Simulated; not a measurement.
# BaHSiSb, BLYP: a self-consistent calculation at fixed positions

Program: an electronic-structure code (development build), plane waves with its own PAW datasets. The cell is a known structure type with other elements put in, at an estimated volume. It was generated, and needn't be a real material.

## Input

Lengths are in Å, energies in eV and positions fractional. Keys for the starting density, mixing and convergence are left out.

```yaml
crystal:
  lattice:
    - [4.502395, 0.0, 0.0]
    - [-2.251197, 3.89919, 0.0]
    - [0.0, 0.0, 5.516441]
  atoms:
    - { symbol: Ba, position: [0.0, 0.0, 0.0] }
    - { symbol: H, position: [0.6667, 0.3333, 0.8759] }
    - { symbol: Si, position: [0.3333, 0.6667, 0.4555] }
    - { symbol: Sb, position: [0.6667, 0.3333, 0.5423] }
kpoints:
  mp_grid: { grid: [5, 5, 3], shift: [0.0, 0.0, 0.0] }
magnetization:
  spin_polarized: false
scf:
  occupations: { method: fermi_dirac }
  lower_state_search: "off"
hamiltonian:
  pseudopotentials: { kind: paw }
  xc: blyp
basis:
  ecutwfc: 420
```

## Result

- Free energy: -13124.7993 eV per cell, -3281.1998 eV per atom (its zero depends on the PAW datasets)
- Energy extrapolated to zero smearing: -13124.7612 eV per cell
- Valence electrons: 30
- k-points at the start of the run: 24
- Spin: not polarised

Electrons near each atom are the smooth valence density's integral over a sphere (radii in Å: Ba 1.40, H 0.66, Si 1.40, Sb 1.40). The spheres may overlap, only waves up to 11 Å⁻¹ are summed, and the values aren't ionic charges.

| Atom | Electrons |
|---|---|
| Ba 1 | 7.38 |
| H 2 | 0.69 |
| Si 3 | 3.26 |
| Sb 4 | 13.29 |

Long-wave Fourier components of the smooth valence density, as its integral over the cell times exp(-iG·r), in electrons:

| h k l | d, Å | Re | Im |
|---|---|---|---|
| 0 0 1 | 5.516 | -7.24 | 3.11 |
| 0 1 0 | 3.899 | -1.73 | -8.27 |
| 1 0 0 | 3.899 | -1.73 | 8.27 |
| 1 -1 0 | 3.899 | -1.74 | -8.27 |
| 0 1 1 | 3.184 | 11.5 | 4.96 |
| 0 1 -1 | 3.184 | 5.75 | 7.49 |
| 1 0 1 | 3.184 | 5.75 | -7.49 |
| 1 0 -1 | 3.184 | 11.5 | -4.96 |
| 1 -1 1 | 3.184 | 11.5 | 4.96 |
| 1 -1 -1 | 3.184 | 5.76 | 7.49 |
| 0 0 2 | 2.758 | 10.6 | -3.20 |
| 0 1 2 | 2.252 | -3.84 | -3.57 |
| 0 1 -2 | 2.252 | 1.21 | -6.32 |
| 1 0 2 | 2.252 | 1.21 | 6.32 |

This state isn't known to be the ground state.
